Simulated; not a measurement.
# NdNi2, r2SCAN: a self-consistent calculation at fixed positions

Program: an electronic-structure code (development build), plane waves with its own PAW datasets. The cell is a known structure type with other elements put in, then strained and with its atoms displaced. It was generated, and needn't be a real material.

## Input

Lengths are in Å, energies in eV and positions fractional. Keys for the starting density, mixing and convergence are left out.

```yaml
crystal:
  lattice:
    - [-0.021445, 3.963439, 0.051427]
    - [3.867755, -0.021445, -0.026004]
    - [1.954942, 1.908133, -4.774185]
  atoms:
    - { symbol: Nd, position: [0.927076, 0.103589, 0.991129] }
    - { symbol: Ni, position: [0.799292, 0.331755, 0.49361] }
    - { symbol: Ni, position: [0.198571, 0.724871, 0.510638] }
kpoints:
  mp_grid: { grid: [5, 5, 4], shift: [0.0, 0.5, 0.0] }
magnetization:
  spin_polarized: false
scf:
  occupations: { method: fermi_dirac }
  lower_state_search: standard
hamiltonian:
  pseudopotentials: { kind: paw }
  xc: r2scan
basis:
  ecutwfc: 500
```

## Result

- Free energy: -19031.4720 eV per cell, -6343.8240 eV per atom (its zero depends on the PAW datasets)
- Energy extrapolated to zero smearing: -19031.2410 eV per cell
- Valence electrons: 50
- k-points at the start of the run: 51
- Spin: not polarised

Electrons near each atom are the smooth valence density's integral over a sphere (radii in Å: Nd 1.40, Ni 1.38). The spheres may overlap, only waves up to 11 Å⁻¹ are summed, and the values aren't ionic charges.

| Atom | Electrons |
|---|---|
| Nd 1 | 11.48 |
| Ni 2 | 17.41 |
| Ni 3 | 17.41 |

Long-wave Fourier components of the smooth valence density, as the integral over the cell of the density times exp(-iG·r), in electrons:

| h k l | d, Å | Re | Im |
|---|---|---|---|
| 0 0 1 | 4.785 | -22.2 | 1.01 |
| 1 0 0 | 3.695 | 16.6 | 3.66 |
| 1 0 1 | 3.628 | -0.73 | 3.97 |
| 0 1 1 | 3.602 | 14.7 | -6.00 |
| 0 1 0 | 3.569 | -3.32 | -3.04 |
| 1 -1 0 | 2.783 | -23.0 | 0.63 |
| 1 1 1 | 2.753 | -15.2 | 3.13 |
| 1 0 -1 | 2.517 | -4.25 | 1.82 |
| 0 1 2 | 2.477 | -1.16 | -1.41 |
| 1 0 2 | 2.454 | 9.20 | 2.50 |
| 0 1 -1 | 2.445 | 12.8 | -4.64 |
| 1 -1 -1 | 2.435 | 26.1 | 9.06 |
| 1 1 0 | 2.395 | 23.4 | -4.12 |
| 0 0 2 | 2.393 | 28.2 | -0.16 |

This state isn't known to be the ground state. Spin polarisation was switched off, and a magnetic state may lie much lower.
